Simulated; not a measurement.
# Pb4Fe3O8Br, LDA: a self-consistent calculation at fixed positions

Program: an electronic-structure code (development build), plane waves with its own PAW datasets. The cell is a slab in vacuum. It was generated, and needn't be a real material.

## Input

Lengths are in Å, energies in eV and positions fractional. Keys for the starting density, mixing and convergence are left out.

```yaml
crystal:
  lattice:
    - [16.229979, 0.0, 0.0]
    - [-0.027278, 4.062536, 0.0]
    - [0.0, 0.0, 20.49466372]
  atoms:
    - { symbol: Pb, position: [0.006, 0.968518, 0.42497595] }
    - { symbol: Pb, position: [0.78672, 0.045193, 0.47918795] }
    - { symbol: Pb, position: [0.528001, 0.060569, 0.50466347] }
    - { symbol: Pb, position: [0.301557, 0.017554, 0.57207121] }
    - { symbol: Fe, position: [0.684443, 0.524361, 0.58116045] }
    - { symbol: Fe, position: [0.388492, 0.510211, 0.44381736] }
    - { symbol: Fe, position: [0.17054, 0.496909, 0.48495072] }
    - { symbol: O, position: [0.715373, 0.977315, 0.58525789] }
    - { symbol: O, position: [0.69083, 0.477741, 0.4830672] }
    - { symbol: O, position: [0.52581, 0.506521, 0.42963943] }
    - { symbol: O, position: [0.400221, 0.084474, 0.44024133] }
    - { symbol: O, position: [0.43615, 0.570836, 0.54348949] }
    - { symbol: O, position: [0.278321, 0.590871, 0.47971634] }
    - { symbol: O, position: [0.100625, 0.974114, 0.50596841] }
    - { symbol: O, position: [0.07656, 0.468768, 0.41474211] }
    - { symbol: Br, position: [0.920089, 0.543993, 0.53711538] }
kpoints:
  mp_grid: { grid: [2, 5, 1], shift: [0.5, 0.5, 0.0] }
magnetization:
  spin_polarized: false
scf:
  occupations: { method: gaussian, width: 0.2428 }
  lower_state_search: "off"
hamiltonian:
  pseudopotentials: { kind: paw }
  xc: lda
efield:
  axis: 3
  dipole_correction: true
basis:
  ecutwfc: 420
```

## Result

- Free energy: -66784.9000 eV per cell, -4174.0563 eV per atom (its zero depends on the PAW datasets)
- Energy extrapolated to zero smearing: -66784.5019 eV per cell
- Valence electrons: 159
- k-points at the start of the run: 5
- Spin: not polarised

Electrons near each atom are the smooth valence density's integral over a sphere (radii in Å: Pb 1.40, Fe 1.40, O 0.95, Br 1.40). The spheres may overlap, only waves up to 11 Å⁻¹ are summed, and the values aren't ionic charges.

| Atom | Electrons |
|---|---|
| Pb 1 | 11.91 |
| Pb 2 | 11.80 |
| Pb 3 | 11.79 |
| Pb 4 | 11.70 |
| Fe 5 | 15.37 |
| Fe 6 | 15.91 |
| Fe 7 | 15.54 |
| O 8 | 5.45 |
| O 9 | 5.42 |
| O 10 | 5.34 |
| O 11 | 5.53 |
| O 12 | 5.36 |
| O 13 | 5.55 |
| O 14 | 5.37 |
| O 15 | 5.46 |
| Br 16 | 5.97 |

Long-wave Fourier components of the smooth valence density, as its integral over the cell times exp(-iG·r), in electrons:

| h k l | d, Å | Re | Im |
|---|---|---|---|
| 0 0 1 | 20.495 | -148 | -3.65 |
| 1 0 0 | 16.230 | -16.4 | -9.61 |
| 1 0 1 | 12.723 | 5.20 | 3.00 |
| 1 0 -1 | 12.723 | 25.8 | 16.6 |
| 0 0 2 | 10.247 | 118 | 7.56 |
| 1 0 2 | 8.665 | 5.11 | 0.79 |
| 1 0 -2 | 8.665 | -30.7 | -21.1 |
| 2 0 0 | 8.115 | -7.61 | -2.79 |
| 2 0 1 | 7.545 | 11.3 | -14.9 |
| 2 0 -1 | 7.545 | 3.31 | 19.9 |
| 0 0 3 | 6.832 | -77.9 | -11.8 |
| 2 0 2 | 6.362 | -13.8 | 27.0 |
| 2 0 -2 | 6.362 | 0.64 | -30.7 |
| 1 0 3 | 6.296 | -12.4 | -0.73 |

This state isn't known to be the ground state.
